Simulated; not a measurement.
# S2Na4, a composed functional: a self-consistent calculation at fixed positions

Program: an electronic-structure code (development build), plane waves with its own PAW datasets. The cell is strained, with displaced atoms. It was generated, and needn't be a real material.

## Input

Lengths are in Å, energies in eV and positions fractional. Keys for the starting density, mixing and convergence are left out.

```yaml
crystal:
  lattice:
    - [-3.578029, 0.012892, 3.457395]
    - [3.371857, 0.004257, 3.251223]
    - [-0.008635, 6.570583, 0.017149]
  atoms:
    - { symbol: S, position: [0.028351, 0.005037, 0.99769] }
    - { symbol: S, position: [0.499478, 0.483971, 0.501831] }
    - { symbol: Na, position: [0.9981, 0.490279, 0.254371] }
    - { symbol: Na, position: [0.493895, 0.03168, 0.767175] }
    - { symbol: Na, position: [0.001925, 0.495167, 0.736991] }
    - { symbol: Na, position: [0.509067, 0.007686, 0.256368] }
kpoints:
  mp_grid: { grid: [4, 4, 3], shift: [0.5, 0.0, 0.0] }
magnetization:
  spin_polarized: false
scf:
  occupations: { method: fermi_dirac, width: 0.0187 }
  lower_state_search: "off"
hamiltonian:
  pseudopotentials: { kind: paw }
  xc: { exchange: r2scan, correlation: pbe }
basis:
  ecutwfc: 500
```

## Result

- Free energy: -7773.8929 eV per cell, -1295.6488 eV per atom (its zero depends on the PAW datasets)
- Energy extrapolated to zero smearing: -7773.8929 eV per cell
- Valence electrons: 48
- k-points at the start of the run: 24
- Spin: not polarised

Electrons near each atom are the smooth valence density's integral over a sphere (radii in Å: S 1.32, Na 1.40). The spheres may overlap, only waves up to 11 Å⁻¹ are summed, and the values aren't ionic charges.

| Atom | Electrons |
|---|---|
| S 1 | 5.30 |
| S 2 | 5.31 |
| Na 3 | 8.23 |
| Na 4 | 8.26 |
| Na 5 | 8.23 |
| Na 6 | 8.24 |

Long-wave Fourier components of the smooth valence density, as its integral over the cell times exp(-iG·r), in electrons:

| h k l | d, Å | Re | Im |
|---|---|---|---|
| 0 0 1 | 6.571 | -0.33 | 0.08 |
| 1 0 0 | 4.972 | -0.06 | -0.74 |
| 0 1 0 | 4.681 | -0.12 | -3.20 |
| 1 0 1 | 3.975 | 7.63 | -0.73 |
| 1 0 -1 | 3.955 | 5.83 | -0.78 |
| 0 1 1 | 3.816 | 9.80 | 0.02 |
| 0 1 -1 | 3.809 | 8.07 | 0.31 |
| 1 -1 0 | 3.470 | -21.1 | -1.78 |
| 1 1 0 | 3.350 | -21.3 | 0.87 |
| 0 0 2 | 3.285 | -21.1 | 1.30 |
| 1 -1 1 | 3.071 | 1.97 | -0.01 |
| 1 -1 -1 | 3.066 | -1.41 | -0.63 |
| 1 1 1 | 2.990 | -0.49 | -0.57 |
| 1 1 -1 | 2.978 | 0.95 | -0.87 |

This state isn't known to be the ground state.
